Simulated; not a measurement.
# Au2Na2F2, PBEsol with spin-orbit coupling: a self-consistent calculation at fixed positions

Program: an electronic-structure code (development build), plane waves with its own PAW datasets. The cell is a known structure type with other elements put in, at an estimated volume. It was generated, and needn't be a real material.

## Input

Lengths are in Å, energies in eV and positions fractional. Keys for the starting density, mixing and convergence are left out.

```yaml
crystal:
  lattice:
    - [1.931365, 3.345218, 0.0]
    - [-1.931365, 3.345218, 0.0]
    - [0.0, 0.0, 8.101255]
  atoms:
    - { symbol: Au, position: [0.3333, 0.3334, 0.25] }
    - { symbol: Au, position: [0.6666, 0.6667, 0.75] }
    - { symbol: Na, position: [0.0, 0.0, 0.0] }
    - { symbol: Na, position: [0.0, 0.0, 0.5] }
    - { symbol: F, position: [0.3333, 0.3334, 0.75] }
    - { symbol: F, position: [0.6666, 0.6667, 0.25] }
kpoints:
  mp_grid: { grid: [5, 5, 3], shift: [0.0, 0.0, 0.5] }
magnetization:
  noncollinear: true
  spin_orbit: true
scf:
  occupations: { method: fermi_dirac, width: 0.0163 }
hamiltonian:
  pseudopotentials: { kind: paw_fr }
  xc: pbesol
basis:
  ecutwfc: 420
```

## Result

- Free energy: -30637.7373 eV per cell, -5106.2895 eV per atom (its zero depends on the PAW datasets)
- Energy extrapolated to zero smearing: -30637.7358 eV per cell
- Valence electrons: 70
- k-points at the start of the run: 18
- Spin: spinor wavefunctions, with every site's spin moment under 0.01 μB

Electrons near each atom are the smooth valence density's integral over a sphere (radii in Å: Au 1.40, Na 1.40, F 0.96). The spheres may overlap, only waves up to 11 Å⁻¹ are summed, and the values aren't ionic charges.

| Atom | Electrons |
|---|---|
| Au 1 | 17.82 |
| Au 2 | 17.82 |
| Na 3 | 8.29 |
| Na 4 | 8.29 |
| F 5 | 6.65 |
| F 6 | 6.65 |

Long-wave Fourier components of the smooth valence density, as its integral over the cell times exp(-iG·r), in electrons:

| h k l | d, Å | Re | Im |
|---|---|---|---|
| 0 0 2 | 4.051 | -26.4 | 0.00 |
| 0 1 0 | 3.345 | -4.60 | 0.01 |
| 1 0 0 | 3.345 | -4.60 | -0.01 |
| 1 1 0 | 3.345 | -4.59 | 0.00 |
| 0 1 1 | 3.092 | -11.4 | 0.00 |
| 0 1 -1 | 3.092 | 11.4 | 0.00 |
| 1 0 1 | 3.092 | -11.4 | 0.00 |
| 1 0 -1 | 3.092 | 11.4 | 0.00 |
| 1 1 1 | 3.092 | 11.4 | 0.00 |
| 1 1 -1 | 3.092 | -11.4 | 0.00 |
| 0 1 2 | 2.579 | 27.4 | 0.00 |
| 0 1 -2 | 2.579 | 27.4 | 0.00 |
| 1 0 2 | 2.579 | 27.4 | 0.00 |
| 1 0 -2 | 2.579 | 27.4 | 0.00 |

This state isn't known to be the ground state.
